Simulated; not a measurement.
# Mg4Zn8Cr2Cl4, PBE: a self-consistent calculation at fixed positions

Program: an electronic-structure code (development build), plane waves with its own PAW datasets. The cell is a stack of two films. It was generated, and needn't be a real material.

## Input

Lengths are in Å, energies in eV and positions fractional. Keys for the starting density, mixing and convergence are left out.

```yaml
crystal:
  lattice:
    - [7.353371, 0.022224, -0.00098]
    - [-0.016368, -5.562461, 0.124941]
    - [-0.001063, -0.183987, 8.253912]
  atoms:
    - { symbol: Mg, position: [0.349258, 0.086656, 0.131029] }
    - { symbol: Mg, position: [0.866153, 0.578782, 0.33258] }
    - { symbol: Mg, position: [0.723533, 0.075047, 0.141484] }
    - { symbol: Mg, position: [0.225604, 0.582498, 0.333944] }
    - { symbol: Zn, position: [0.288998, 0.051714, 0.510845] }
    - { symbol: Zn, position: [0.793865, 0.074639, 0.508333] }
    - { symbol: Zn, position: [0.539027, 0.574553, 0.144605] }
    - { symbol: Zn, position: [0.031849, 0.845881, 0.051319] }
    - { symbol: Zn, position: [0.540198, 0.327063, 0.413609] }
    - { symbol: Zn, position: [0.034827, 0.062162, 0.327545] }
    - { symbol: Zn, position: [0.53676, 0.826471, 0.423312] }
    - { symbol: Zn, position: [0.034588, 0.332614, 0.04532] }
    - { symbol: Cr, position: [0.774906, 0.681134, 0.678297] }
    - { symbol: Cr, position: [0.268337, 0.175433, 0.880103] }
    - { symbol: Cl, position: [0.135182, 0.943411, 0.688605] }
    - { symbol: Cl, position: [0.413588, 0.38744, 0.684256] }
    - { symbol: Cl, position: [0.909693, 0.449017, 0.885478] }
    - { symbol: Cl, position: [0.6285, 0.909323, 0.876142] }
kpoints:
  mp_grid: { grid: [3, 3, 3], shift: [0.0, 0.5, 0.0] }
magnetization:
  spin_polarized: false
scf:
  occupations: { method: fermi_dirac }
  lower_state_search: "off"
hamiltonian:
  pseudopotentials: { kind: paw }
  xc: pbe
basis:
  ecutwfc: 420
```

## Result

- Free energy: -45312.0132 eV per cell, -2517.3341 eV per atom (its zero depends on the PAW datasets)
- Energy extrapolated to zero smearing: -45311.6983 eV per cell
- Valence electrons: 192
- k-points at the start of the run: 14
- Spin: not polarised

Electrons near each atom are the smooth valence density's integral over a sphere (radii in Å: Mg 1.40, Zn 1.40, Cr 1.40, Cl 1.28). The spheres may overlap, only waves up to 11 Å⁻¹ are summed, and the values aren't ionic charges.

| Atom | Electrons |
|---|---|
| Mg 1 | 9.29 |
| Mg 2 | 8.96 |
| Mg 3 | 9.01 |
| Mg 4 | 8.95 |
| Zn 5 | 11.99 |
| Zn 6 | 11.37 |
| Zn 7 | 11.10 |
| Zn 8 | 11.19 |
| Zn 9 | 11.42 |
| Zn 10 | 11.44 |
| Zn 11 | 11.40 |
| Zn 12 | 12.53 |
| Cr 13 | 13.09 |
| Cr 14 | 13.50 |
| Cl 15 | 6.52 |
| Cl 16 | 6.31 |
| Cl 17 | 6.90 |
| Cl 18 | 6.23 |

Long-wave Fourier components of the smooth valence density, as its integral over the cell times exp(-iG·r), in electrons:

| h k l | d, Å | Re | Im |
|---|---|---|---|
| 0 0 1 | 8.248 | -7.94 | -24.7 |
| 1 0 0 | 7.353 | 1.37 | 0.14 |
| 0 1 0 | 5.558 | 21.5 | -8.14 |
| 1 0 -1 | 5.489 | 17.5 | -12.1 |
| 1 0 1 | 5.489 | 17.9 | -8.90 |
| 0 1 1 | 4.708 | -6.70 | -7.18 |
| 0 1 -1 | 4.517 | -5.41 | -9.87 |
| 1 -1 0 | 4.447 | 26.7 | -13.5 |
| 1 1 0 | 4.421 | -15.9 | -11.8 |
| 0 0 2 | 4.124 | 15.1 | 4.98 |
| 1 -1 -1 | 3.974 | -12.3 | -7.52 |
| 1 1 1 | 3.956 | -8.57 | -26.8 |
| 1 -1 1 | 3.857 | 11.6 | 12.6 |
| 1 1 -1 | 3.840 | -14.8 | 17.6 |

This state isn't known to be the ground state.
